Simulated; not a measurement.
# LaO6N3, HSE06: a self-consistent calculation at fixed positions

Program: an electronic-structure code (development build), plane waves with its own PAW datasets. The cell is strained, with displaced atoms. It was generated, and needn't be a real material.

## Input

Lengths are in Å, energies in eV and positions fractional. Keys for the starting density, mixing and convergence are left out.

```yaml
crystal:
  lattice:
    - [5.408617, 3.106819, 1.54512]
    - [-5.305264, 3.057428, 1.25395]
    - [0.008903, -6.131767, 1.326576]
  atoms:
    - { symbol: La, position: [0.24661, 0.259993, 0.262538] }
    - { symbol: O, position: [0.56534, 0.159463, 0.155617] }
    - { symbol: O, position: [0.147645, 0.558641, 0.147461] }
    - { symbol: O, position: [0.142355, 0.145488, 0.549324] }
    - { symbol: O, position: [0.60208, 0.863929, 0.863524] }
    - { symbol: O, position: [0.866078, 0.612871, 0.865809] }
    - { symbol: O, position: [0.86347, 0.863809, 0.609372] }
    - { symbol: "N", position: [0.420998, 0.877343, 0.878678] }
    - { symbol: "N", position: [0.871381, 0.412521, 0.86487] }
    - { symbol: "N", position: [0.895407, 0.890034, 0.444864] }
kpoints:
  mp_grid: { grid: [3, 3, 3], shift: [0, 0, 0] }
magnetization:
  spin_polarized: false
scf:
  occupations: { method: fermi_dirac, width: 0.1104 }
hamiltonian:
  pseudopotentials: { kind: paw }
  xc: hse06
basis:
  ecutwfc: 420
```

## Result

The hybrid ran on the mesh above. Its free energy and density were then corrected to a 5×5×5 mesh, by adding the change that a PBE run showed between the two meshes.

- Free energy: -10802.5692 eV per cell, -1080.2569 eV per atom (its zero depends on the PAW datasets)
- Valence electrons: 62
- k-points at the start of the run: 14
- Spin: not polarised

Electrons near each atom are the smooth valence density's integral over a sphere (radii in Å: La 1.40, O 0.95, N 1.02). The spheres may overlap, only waves up to 11 Å⁻¹ are summed, and the values aren't ionic charges.

| Atom | Electrons |
|---|---|
| La 1 | 8.05 |
| O 2 | 5.99 |
| O 3 | 5.90 |
| O 4 | 6.03 |
| O 5 | 6.07 |
| O 6 | 6.00 |
| O 7 | 6.14 |
| N 8 | 6.05 |
| N 9 | 5.77 |
| N 10 | 6.26 |

Long-wave Fourier components of the smooth valence density, as its integral over the cell times exp(-iG·r), in electrons:

| h k l | d, Å | Re | Im |
|---|---|---|---|
| 1 -1 0 | 5.351 | 4.70 | 0.51 |
| 1 0 -1 | 5.347 | 4.69 | 0.47 |
| 0 1 -1 | 5.307 | 5.11 | 0.06 |
| 1 0 0 | 3.846 | 6.32 | 2.21 |
| 0 0 1 | 3.740 | 4.76 | 2.56 |
| 0 1 0 | 3.708 | 5.58 | 2.01 |
| 1 -1 1 | 3.134 | -19.5 | 0.08 |
| 2 -1 -1 | 3.096 | -9.82 | -2.83 |
| 1 1 -1 | 3.095 | -18.8 | 0.34 |
| 1 -2 1 | 3.073 | -9.50 | 3.63 |
| 1 1 -2 | 3.071 | -10.2 | 4.32 |
| 1 -1 -1 | 3.002 | -18.9 | -0.15 |
| 2 -1 0 | 2.748 | 13.8 | -4.83 |
| 2 0 -1 | 2.735 | 13.2 | -4.64 |

This state isn't known to be the ground state.
